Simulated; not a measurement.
# O6V2Cu2, r2SCAN: a self-consistent calculation at fixed positions

Program: an electronic-structure code (development build), plane waves with its own PAW datasets. The cell is a slab in vacuum. It was generated, and needn't be a real material.

## Input

Lengths are in Å, energies in eV and positions fractional. Keys for the starting density, mixing and convergence are left out.

```yaml
crystal:
  lattice:
    - [4.924329, 0.0, 0.0]
    - [2.328903, 4.736997, 0.0]
    - [0.0, 0.0, 24.16369619]
  atoms:
    - { symbol: O, position: [0.589688, 0.379125, 0.41741435] }
    - { symbol: O, position: [0.971296, 0.607438, 0.58430968] }
    - { symbol: V, position: [0.526318, 0.021071, 0.39580935] }
    - { symbol: V, position: [0.935874, 0.230048, 0.56005638] }
    - { symbol: O, position: [0.48178, 0.804815, 0.35176738] }
    - { symbol: O, position: [0.912313, 0.025116, 0.50970689] }
    - { symbol: O, position: [0.393141, 0.935275, 0.45528789] }
    - { symbol: O, position: [0.766678, 0.150457, 0.62060461] }
    - { symbol: Cu, position: [0.230617, 0.624418, 0.48018351] }
    - { symbol: Cu, position: [0.612952, 0.873501, 0.64823262] }
kpoints:
  mp_grid: { grid: [4, 4, 1], shift: [0.0, 0.5, 0.0] }
magnetization:
  spin_polarized: false
scf:
  occupations: { method: fermi_dirac, width: 0.0285 }
  lower_state_search: "off"
hamiltonian:
  pseudopotentials: { kind: paw }
  xc: r2scan
efield:
  axis: 3
  dipole_correction: true
  amplitude: -0.011
basis:
  ecutwfc: 500
```

## Result

- Free energy: -22496.6690 eV per cell, -2249.6669 eV per atom (its zero depends on the PAW datasets)
- Energy extrapolated to zero smearing: -22496.6567 eV per cell
- Valence electrons: 100
- k-points at the start of the run: 8
- Spin: not polarised

Electrons near each atom are the smooth valence density's integral over a sphere (radii in Å: O 0.95, V 1.40, Cu 1.40). The spheres may overlap, only waves up to 11 Å⁻¹ are summed, and the values aren't ionic charges.

| Atom | Electrons |
|---|---|
| O 1 | 5.42 |
| O 2 | 5.41 |
| V 3 | 13.30 |
| V 4 | 12.90 |
| O 5 | 5.62 |
| O 6 | 5.66 |
| O 7 | 5.60 |
| O 8 | 5.56 |
| Cu 9 | 18.00 |
| Cu 10 | 18.00 |

Long-wave Fourier components of the smooth valence density, as its integral over the cell times exp(-iG·r), in electrons:

| h k l | d, Å | Re | Im |
|---|---|---|---|
| 0 0 1 | 24.164 | -82.2 | 7.76 |
| 0 0 2 | 12.082 | 40.4 | -7.67 |
| 0 0 3 | 8.055 | -0.66 | -1.31 |
| 0 0 4 | 6.041 | -16.4 | 12.6 |
| 0 0 5 | 4.833 | 8.95 | -17.5 |
| 0 1 0 | 4.737 | 18.2 | 13.8 |
| 0 1 1 | 4.649 | -11.6 | -4.34 |
| 0 1 -1 | 4.649 | -9.77 | -13.6 |
| 1 0 0 | 4.419 | -14.8 | 8.08 |
| 0 1 2 | 4.410 | -7.50 | -5.03 |
| 0 1 -2 | 4.410 | -4.78 | 3.69 |
| 1 0 1 | 4.347 | -8.98 | 8.59 |
| 1 0 -1 | 4.347 | 21.8 | -11.8 |
| 1 1 0 | 4.319 | -4.32 | 4.34 |

This state isn't known to be the ground state.
